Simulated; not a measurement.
# TaO5, a composed functional: a self-consistent calculation at fixed positions

Program: an electronic-structure code (development build), plane waves with its own PAW datasets. The system is an isolated atom, molecule or cluster in a periodic box.

## Input

Lengths are in Å, energies in eV and positions fractional. Keys for the starting density, mixing and convergence are left out.

```yaml
crystal:
  lattice:
    - [12.682433, 0.0, 0.0]
    - [0.0, 12.637452, 0.0]
    - [0.0, 0.0, 12.026834]
  atoms:
    - { symbol: Ta, position: [0.503859827, 0.465899633, 0.498577525], spin: 1.0 }
    - { symbol: O, position: [0.588467778, 0.402176569, 0.386506044], spin: 0.0 }
    - { symbol: O, position: [0.473587207, 0.621814112, 0.495654898], spin: 0.0 }
    - { symbol: O, position: [0.435861068, 0.378185888, 0.613493956], spin: 0.0 }
    - { symbol: O, position: [0.622569694, 0.495725675, 0.587566781], spin: 0.0 }
    - { symbol: O, position: [0.377430306, 0.44536089, 0.397121035], spin: 0.0 }
kpoints:
  mp_grid: { grid: [1, 1, 1], shift: [0, 0, 0] }
magnetization:
  spin_polarized: true
scf:
  occupations: { method: gaussian, width: 0.0513 }
hamiltonian:
  pseudopotentials: { kind: paw }
  xc:
    exchange: pbe
    correlation: pbe
    exx: { coeff: 0.391, omega: 0.159 }
basis:
  ecutwfc: 420
```

## Result

- Free energy: -12756.7706 eV per cell, -2126.1284 eV per atom (its zero depends on the PAW datasets)
- Valence electrons: 43
- k-points at the start of the run: 1
- Spin: collinear
- Total spin moment of the cell: about 5.0 μB

Electrons near each atom are the smooth valence density's integral over a sphere (radii in Å: Ta 1.40, O 0.95). The spheres may overlap, only waves up to 11 Å⁻¹ are summed, and the values aren't ionic charges. The spin moments are the program's own, from other spheres that don't overlap.

| Atom | Electrons | Spin moment, μB |
|---|---|---|
| Ta 1 | 11.88 | -0.15 |
| O 2 | 5.48 | 0.73 |
| O 3 | 5.40 | 0.88 |
| O 4 | 5.42 | 0.83 |
| O 5 | 5.44 | 0.93 |
| O 6 | 5.29 | 1.28 |

Long-wave Fourier components of the smooth valence density, as its integral over the cell times exp(-iG·r), in electrons:

| h k l | d, Å | Re | Im |
|---|---|---|---|
| 1 0 0 | 12.682 | -37.0 | 0.18 |
| 0 1 0 | 12.637 | -36.7 | -8.14 |
| 0 0 1 | 12.027 | -36.6 | -0.70 |
| 1 1 0 | 8.952 | 31.0 | 5.77 |
| 1 -1 0 | 8.952 | 31.7 | -7.28 |
| 1 0 1 | 8.727 | 30.8 | 0.11 |
| 1 0 -1 | 8.727 | 32.8 | -0.47 |
| 0 1 1 | 8.712 | 30.8 | 6.42 |
| 0 1 -1 | 8.712 | 31.9 | 4.80 |
| 1 1 1 | 7.181 | -25.2 | -5.61 |
| 1 1 -1 | 7.181 | -28.7 | -1.89 |
| 1 -1 1 | 7.181 | -25.7 | 6.00 |
| 1 -1 -1 | 7.181 | -28.7 | 4.20 |
| 2 0 0 | 6.341 | 22.5 | 0.26 |

This state isn't known to be the ground state.
